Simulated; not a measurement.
# Ba4Cu2W2O11, PBE: a self-consistent calculation at fixed positions

Program: an electronic-structure code (development build), plane waves with its own PAW datasets. The cell is a crystal's, with a point defect. It was generated, and needn't be a real material.

## Input

Lengths are in Å, energies in eV and positions fractional. Keys for the starting density, mixing and convergence are left out.

```yaml
crystal:
  lattice:
    - [-2.687947, 2.738171, 4.149731]
    - [5.442246, -0.114437, 0.116479]
    - [2.459073, 8.428462, -4.435033]
  atoms:
    - { symbol: Ba, position: [0.121738, 0.243372, 0.625134] }
    - { symbol: Ba, position: [0.622344, 0.251562, 0.125027] }
    - { symbol: Ba, position: [0.370799, 0.749386, 0.873808] }
    - { symbol: Ba, position: [0.866942, 0.749072, 0.372681] }
    - { symbol: Cu, position: [0.000168, 0.006011, 0.997593] }
    - { symbol: Cu, position: [0.498786, 0.999186, 0.507053] }
    - { symbol: W, position: [0.241726, 0.487273, 0.253442] }
    - { symbol: W, position: [0.755135, 0.494593, 0.751743] }
    - { symbol: O, position: [0.115447, 0.271685, 0.124591] }
    - { symbol: O, position: [0.6264, 0.280276, 0.618741] }
    - { symbol: O, position: [0.127961, 0.750095, 0.135495] }
    - { symbol: O, position: [0.639336, 0.762929, 0.639886] }
    - { symbol: O, position: [0.383629, 0.727426, 0.384671] }
    - { symbol: O, position: [0.363337, 0.239665, 0.363054] }
    - { symbol: O, position: [0.864853, 0.241115, 0.866153] }
    - { symbol: O, position: [0.411958, 0.269953, 0.86201] }
    - { symbol: O, position: [0.918235, 0.278517, 0.358898] }
    - { symbol: O, position: [0.086045, 0.723237, 0.641377] }
    - { symbol: O, position: [0.574918, 0.733364, 0.140648] }
kpoints:
  mp_grid: { grid: [4, 4, 2], shift: [0.5, 0.5, 0.0] }
magnetization:
  spin_polarized: false
scf:
  occupations: { method: fermi_dirac }
hamiltonian:
  pseudopotentials: { kind: paw }
  xc: pbe
basis:
  ecutwfc: 420
```

## Result

- Free energy: -64072.5356 eV per cell, -3372.2387 eV per atom (its zero depends on the PAW datasets)
- Energy extrapolated to zero smearing: -64072.5042 eV per cell
- Valence electrons: 172
- k-points at the start of the run: 16
- Spin: not polarised

Electrons near each atom are the smooth valence density's integral over a sphere (radii in Å: Ba 1.40, Cu 1.40, W 1.40, O 0.95). The spheres may overlap, only waves up to 11 Å⁻¹ are summed, and the values aren't ionic charges.

| Atom | Electrons |
|---|---|
| Ba 1 | 7.43 |
| Ba 2 | 7.43 |
| Ba 3 | 7.42 |
| Ba 4 | 7.43 |
| Cu 5 | 18.63 |
| Cu 6 | 18.89 |
| W 7 | 13.93 |
| W 8 | 13.43 |
| O 9 | 5.83 |
| O 10 | 5.77 |
| O 11 | 5.71 |
| O 12 | 5.70 |
| O 13 | 5.75 |
| O 14 | 5.75 |
| O 15 | 5.74 |
| O 16 | 5.71 |
| O 17 | 5.79 |
| O 18 | 5.73 |
| O 19 | 5.74 |

Long-wave Fourier components of the smooth valence density, as its integral over the cell times exp(-iG·r), in electrons:

| h k l | d, Å | Re | Im |
|---|---|---|---|
| 0 0 1 | 9.559 | -4.29 | -3.17 |
| 1 0 0 | 4.973 | -2.79 | -3.72 |
| 0 0 2 | 4.779 | 6.49 | -5.69 |
| 1 -1 0 | 4.693 | -3.77 | 5.47 |
| 0 1 0 | 4.674 | 8.77 | -6.83 |
| 0 1 1 | 4.648 | 3.59 | -2.77 |
| 1 0 1 | 4.565 | 8.23 | -5.62 |
| 1 -1 -1 | 4.503 | 7.27 | 6.74 |
| 1 0 -1 | 4.272 | 46.7 | 0.59 |
| 1 -1 1 | 3.972 | 44.8 | -0.11 |
| 0 1 -1 | 3.858 | -1.86 | -5.97 |
| 0 1 2 | 3.816 | 54.7 | -0.68 |
| 1 -1 -2 | 3.649 | 3.73 | 0.91 |
| 1 0 2 | 3.594 | 2.45 | -2.56 |

This state isn't known to be the ground state.
